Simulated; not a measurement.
# C6Pb2TeMg, PBEsol: a self-consistent calculation at fixed positions

Program: an electronic-structure code (development build), plane waves with its own PAW datasets. The cell is a known structure type with other elements put in, then strained and with its atoms displaced. It was generated, and needn't be a real material.

## Input

Lengths are in Å, energies in eV and positions fractional. Keys for the starting density, mixing and convergence are left out.

```yaml
crystal:
  lattice:
    - [0.015885, 4.077542, 4.074818]
    - [4.148211, -0.001841, 4.092544]
    - [4.153367, 4.100425, -0.006998]
  atoms:
    - { symbol: C, position: [0.731065, 0.267168, 0.266027] }
    - { symbol: C, position: [0.277703, 0.73078, 0.258099] }
    - { symbol: C, position: [0.25782, 0.724761, 0.755696] }
    - { symbol: C, position: [0.747458, 0.250694, 0.746384] }
    - { symbol: C, position: [0.273527, 0.266914, 0.74198] }
    - { symbol: C, position: [0.758113, 0.759027, 0.240698] }
    - { symbol: Pb, position: [0.23822, 0.246271, 0.250771] }
    - { symbol: Pb, position: [0.779962, 0.746136, 0.744559] }
    - { symbol: Te, position: [0.504636, 0.494058, 0.500012] }
    - { symbol: Mg, position: [0.997943, 0.9886, 0.004104] }
kpoints:
  mp_grid: { grid: [4, 4, 4], shift: [0.5, 0.5, 0.0] }
magnetization:
  spin_polarized: false
scf:
  occupations: { method: gaussian, width: 0.0244 }
  lower_state_search: "off"
hamiltonian:
  pseudopotentials: { kind: paw }
  xc: pbesol
basis:
  ecutwfc: 420
```

## Result

- Free energy: -33775.5366 eV per cell, -3377.5537 eV per atom (its zero depends on the PAW datasets)
- Energy extrapolated to zero smearing: -33775.5349 eV per cell
- Valence electrons: 78
- k-points at the start of the run: 32
- Spin: not polarised

Electrons near each atom are the smooth valence density's integral over a sphere (radii in Å: C 1.06, Pb 1.40, Te 1.40, Mg 1.40). The spheres may overlap, only waves up to 11 Å⁻¹ are summed, and the values aren't ionic charges.

| Atom | Electrons |
|---|---|
| C 1 | 3.60 |
| C 2 | 3.59 |
| C 3 | 3.51 |
| C 4 | 3.53 |
| C 5 | 3.63 |
| C 6 | 3.48 |
| Pb 7 | 11.86 |
| Pb 8 | 11.87 |
| Te 9 | 15.69 |
| Mg 10 | 9.95 |

Long-wave Fourier components of the smooth valence density, as its integral over the cell times exp(-iG·r), in electrons:

| h k l | d, Å | Re | Im |
|---|---|---|---|
| 0 0 1 | 4.755 | -4.72 | -0.21 |
| 0 1 0 | 4.747 | -5.33 | 0.10 |
| 1 1 1 | 4.744 | -7.69 | 0.49 |
| 1 0 0 | 4.720 | -2.61 | 0.37 |
| 0 1 1 | 4.143 | 6.42 | 0.41 |
| 1 0 1 | 4.090 | 6.54 | 0.46 |
| 1 1 0 | 4.087 | 6.60 | 2.74 |
| 1 1 2 | 2.918 | 26.1 | 0.49 |
| 1 2 1 | 2.913 | 26.2 | 2.40 |
| 1 0 -1 | 2.906 | 25.9 | -1.05 |
| 1 -1 0 | 2.903 | 26.0 | -1.68 |
| 0 1 -1 | 2.900 | 26.0 | 1.88 |
| 2 1 1 | 2.882 | 25.6 | 0.92 |
| 1 2 2 | 2.496 | 0.06 | 0.34 |

This state isn't known to be the ground state.
